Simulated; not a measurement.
# Ga8Li4Ir4, r2SCAN: a self-consistent calculation at fixed positions

Program: an electronic-structure code (development build), plane waves with its own PAW datasets. The cell is a slab in vacuum. It was generated, and needn't be a real material.

## Input

Lengths are in Å, energies in eV and positions fractional. Keys for the starting density, mixing and convergence are left out.

```yaml
crystal:
  lattice:
    - [4.245173, 0.0, 0.0]
    - [2.128197, 3.674997, 0.0]
    - [0.0, 0.0, 30.44543989]
  atoms:
    - { symbol: Ga, position: [0.485583, 0.528558, 0.34291366] }
    - { symbol: Ga, position: [0.688147, 0.776912, 0.4563914] }
    - { symbol: Ga, position: [0.157102, 0.078037, 0.57951464] }
    - { symbol: Ga, position: [0.442886, 0.436863, 0.69295285] }
    - { symbol: Ga, position: [0.702912, 0.80251, 0.27918795] }
    - { symbol: Ga, position: [0.18961, 0.162456, 0.41204483] }
    - { symbol: Ga, position: [0.521298, 0.38954, 0.50975257] }
    - { symbol: Ga, position: [0.821521, 0.779891, 0.62239433] }
    - { symbol: Li, position: [0.786946, 0.848189, 0.3719424] }
    - { symbol: Li, position: [0.073774, 0.086337, 0.48448121] }
    - { symbol: Li, position: [0.378489, 0.47561, 0.59512073] }
    - { symbol: Li, position: [0.853602, 0.680295, 0.72081205] }
    - { symbol: Ir, position: [0.137623, 0.086374, 0.31794868] }
    - { symbol: Ir, position: [0.525311, 0.375799, 0.43911746] }
    - { symbol: Ir, position: [0.71065, 0.836978, 0.538073] }
    - { symbol: Ir, position: [0.022671, 0.16916, 0.65863888] }
kpoints:
  mp_grid: { grid: [5, 5, 1], shift: [0.5, 0.5, 0.0] }
magnetization:
  spin_polarized: false
scf:
  occupations: { method: gaussian, width: 0.0616 }
  lower_state_search: "off"
hamiltonian:
  pseudopotentials: { kind: paw }
  xc: r2scan
efield:
  axis: 3
  dipole_correction: true
basis:
  ecutwfc: 500
```

## Result

- Free energy: -78937.0450 eV per cell, -4933.5653 eV per atom (its zero depends on the PAW datasets)
- Energy extrapolated to zero smearing: -78937.0413 eV per cell
- Valence electrons: 184
- k-points at the start of the run: 13
- Spin: not polarised

Electrons near each atom are the smooth valence density's integral over a sphere (radii in Å: Ga 1.40, Li 1.40, Ir 1.40). The spheres may overlap, only waves up to 11 Å⁻¹ are summed, and the values aren't ionic charges.

| Atom | Electrons |
|---|---|
| Ga 1 | 12.44 |
| Ga 2 | 13.03 |
| Ga 3 | 12.40 |
| Ga 4 | 12.15 |
| Ga 5 | 11.91 |
| Ga 6 | 12.62 |
| Ga 7 | 13.06 |
| Ga 8 | 12.34 |
| Li 9 | 3.06 |
| Li 10 | 3.55 |
| Li 11 | 3.25 |
| Li 12 | 2.72 |
| Ir 13 | 16.12 |
| Ir 14 | 16.82 |
| Ir 15 | 16.33 |
| Ir 16 | 16.13 |

Long-wave Fourier components of the smooth valence density, as the integral over the cell of the density times exp(-iG·r), in electrons:

| h k l | d, Å | Re | Im |
|---|---|---|---|
| 0 0 1 | 30.445 | -127 | -7.04 |
| 0 0 2 | 15.223 | 20.2 | 1.83 |
| 0 0 3 | 10.149 | 31.8 | 5.50 |
| 0 0 4 | 7.611 | -7.81 | 0.83 |
| 0 0 5 | 6.089 | -24.9 | -15.0 |
| 0 0 6 | 5.074 | 14.8 | 17.6 |
| 0 0 7 | 4.349 | 18.0 | -5.23 |
| 0 0 8 | 3.806 | -31.1 | -7.43 |
| 1 1 0 | 3.679 | -3.39 | -13.1 |
| 0 1 0 | 3.675 | 7.92 | -5.33 |
| 1 0 0 | 3.674 | -15.6 | 10.9 |
| 1 1 1 | 3.652 | -8.47 | 11.0 |
| 1 1 -1 | 3.652 | 14.1 | 1.73 |
| 0 1 1 | 3.648 | -0.18 | 1.13 |

This state isn't known to be the ground state.
